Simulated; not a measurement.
# Pr2Si4Fe4, PBE: a self-consistent calculation at fixed positions

Program: an electronic-structure code (development build), plane waves with its own PAW datasets. The cell matches entry 1527752 of the Crystallography Open Database, at 1.024 times its volume per atom.

## Input

Lengths are in Å, energies in eV and positions fractional. Keys for the starting density, mixing and convergence are left out.

```yaml
crystal:
  lattice:
    - [0.0, 4.05313512, 0.0]
    - [2.02656756, -2.02656756, 5.05306301]
    - [-4.05313512, 0.0, 10.10612603]
  atoms:
    - { symbol: Pr, position: [0.0, 0.0, 0.0] }
    - { symbol: Pr, position: [0.5, 0.0, 0.5] }
    - { symbol: Si, position: [0.1824, 0.3648, 0.1824] }
    - { symbol: Si, position: [0.6824, 0.3648, 0.6824] }
    - { symbol: Si, position: [0.3176, 0.6352, 0.3176] }
    - { symbol: Si, position: [0.8176, 0.6352, 0.8176] }
    - { symbol: Fe, position: [0.125, 0.25, 0.625] }
    - { symbol: Fe, position: [0.625, 0.25, 0.125] }
    - { symbol: Fe, position: [0.375, 0.75, 0.875] }
    - { symbol: Fe, position: [0.875, 0.75, 0.375] }
kpoints:
  mp_grid: { grid: [5, 5, 3], shift: [0.0, 0.5, 0.5] }
magnetization:
  spin_polarized: true
scf:
  occupations: { method: fermi_dirac, width: 0.1266 }
hamiltonian:
  pseudopotentials: { kind: paw }
  xc: pbe
basis:
  ecutwfc: 420
```

## Result

- Free energy: -34340.7213 eV per cell, -3434.0721 eV per atom (its zero depends on the PAW datasets)
- Energy extrapolated to zero smearing: -34340.2958 eV per cell
- Valence electrons: 106
- k-points at the start of the run: 24
- Spin: collinear
- Total spin moment of the cell: about 2.4 μB

Electrons near each atom are the smooth valence density's integral over a sphere (radii in Å: Pr 1.40, Si 1.40, Fe 1.40). The spheres may overlap, only waves up to 11 Å⁻¹ are summed, and the values aren't ionic charges. The spin moments are the program's own, from other spheres that don't overlap.

| Atom | Electrons | Spin moment, μB |
|---|---|---|
| Pr 1 | 10.43 | 2.02 |
| Pr 2 | 10.43 | 2.02 |
| Si 3 | 3.70 | 0.02 |
| Si 4 | 3.70 | 0.02 |
| Si 5 | 3.70 | 0.02 |
| Si 6 | 3.70 | 0.02 |
| Fe 7 | 15.98 | -0.52 |
| Fe 8 | 15.98 | -0.52 |
| Fe 9 | 15.98 | -0.52 |
| Fe 10 | 15.98 | -0.52 |

Long-wave Fourier components of the smooth valence density, as its integral over the cell times exp(-iG·r), in electrons:

| h k l | d, Å | Re | Im |
|---|---|---|---|
| 0 1 2 | 5.053 | -39.1 | 0.00 |
| 0 0 2 | 3.762 | 10.0 | 0.00 |
| 1 0 1 | 3.762 | 10.0 | 0.00 |
| 1 -1 -1 | 3.762 | 10.0 | 0.00 |
| 0 1 0 | 3.762 | 10.0 | 0.00 |
| 1 0 -1 | 2.866 | -30.5 | 0.00 |
| 1 -1 1 | 2.866 | -30.5 | 0.00 |
| 0 1 4 | 2.591 | 11.0 | 0.00 |
| 1 1 3 | 2.591 | 11.0 | 0.00 |
| 1 -2 -3 | 2.591 | 11.0 | 0.00 |
| 0 2 2 | 2.591 | 11.0 | 0.00 |
| 0 2 4 | 2.526 | 46.8 | 0.00 |
| 1 0 3 | 2.493 | 48.3 | 0.00 |
| 1 -1 -3 | 2.493 | 48.3 | 0.00 |

This state isn't known to be the ground state. An open f shell has many self-consistent states, and a run often ends in a higher one.
